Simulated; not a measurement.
# Ni4Te8, revPBE: a self-consistent calculation at fixed positions

Program: an electronic-structure code (development build), plane waves with its own PAW datasets. The cell is a known structure type with other elements put in, then strained and with its atoms displaced. It was generated, and needn't be a real material.

## Input

Lengths are in Å, energies in eV and positions fractional. Keys for the starting density, mixing and convergence are left out.

```yaml
crystal:
  lattice:
    - [6.145448, -0.031909, -0.088583]
    - [-0.031909, 6.201889, 0.036864]
    - [-0.088583, 0.036864, 6.226008]
  atoms:
    - { symbol: Ni, position: [0.969568, 0.009668, 0.011789] }
    - { symbol: Ni, position: [0.514103, 0.995829, 0.517688] }
    - { symbol: Ni, position: [0.505517, 0.492925, 0.99177] }
    - { symbol: Ni, position: [0.004263, 0.516597, 0.485505] }
    - { symbol: Te, position: [0.392518, 0.392327, 0.391784] }
    - { symbol: Te, position: [0.09884, 0.637722, 0.902758] }
    - { symbol: Te, position: [0.896274, 0.122443, 0.642949] }
    - { symbol: Te, position: [0.621259, 0.866655, 0.08829] }
    - { symbol: Te, position: [0.631377, 0.622539, 0.593633] }
    - { symbol: Te, position: [0.86097, 0.395407, 0.105113] }
    - { symbol: Te, position: [0.09374, 0.911878, 0.400222] }
    - { symbol: Te, position: [0.370424, 0.072527, 0.88841] }
kpoints:
  mp_grid: { grid: [3, 3, 3], shift: [0.0, 0.0, 0.0] }
magnetization:
  spin_polarized: false
scf:
  occupations: { method: tetrahedron }
  lower_state_search: "off"
hamiltonian:
  pseudopotentials: { kind: paw }
  xc: revpbe
basis:
  ecutwfc: 420
```

## Result

- Free energy: -79257.7195 eV per cell, -6604.8100 eV per atom (its zero depends on the PAW datasets)
- Valence electrons: 200
- k-points at the start of the run: 14
- Spin: not polarised

Electrons near each atom are the smooth valence density's integral over a sphere (radii in Å: Ni 1.38, Te 1.40). The spheres may overlap, only waves up to 11 Å⁻¹ are summed, and the values aren't ionic charges.

| Atom | Electrons |
|---|---|
| Ni 1 | 18.13 |
| Ni 2 | 17.78 |
| Ni 3 | 17.86 |
| Ni 4 | 17.79 |
| Te 5 | 14.39 |
| Te 6 | 14.35 |
| Te 7 | 14.46 |
| Te 8 | 14.51 |
| Te 9 | 14.45 |
| Te 10 | 14.44 |
| Te 11 | 14.41 |
| Te 12 | 14.46 |

Long-wave Fourier components of the smooth valence density, as its integral over the cell times exp(-iG·r), in electrons:

| h k l | d, Å | Re | Im |
|---|---|---|---|
| 0 0 1 | 6.224 | 2.59 | 2.72 |
| 0 1 0 | 6.201 | 2.79 | 5.29 |
| 1 0 0 | 6.143 | 2.67 | 9.03 |
| 1 0 -1 | 4.436 | -0.39 | 5.85 |
| 0 1 1 | 4.419 | 1.23 | 7.78 |
| 1 -1 0 | 4.386 | 3.80 | -1.45 |
| 0 1 -1 | 4.368 | 2.62 | -6.60 |
| 1 1 0 | 4.343 | 1.55 | -2.06 |
| 1 0 1 | 4.311 | 0.48 | 1.84 |
| 1 -1 -1 | 3.635 | 18.4 | 5.67 |
| 1 1 -1 | 3.582 | 20.8 | -0.88 |
| 1 1 1 | 3.541 | 26.4 | -3.47 |
| 1 -1 1 | 3.538 | 15.9 | -3.40 |
| 0 0 2 | 3.112 | 72.9 | -0.30 |

This state isn't known to be the ground state.
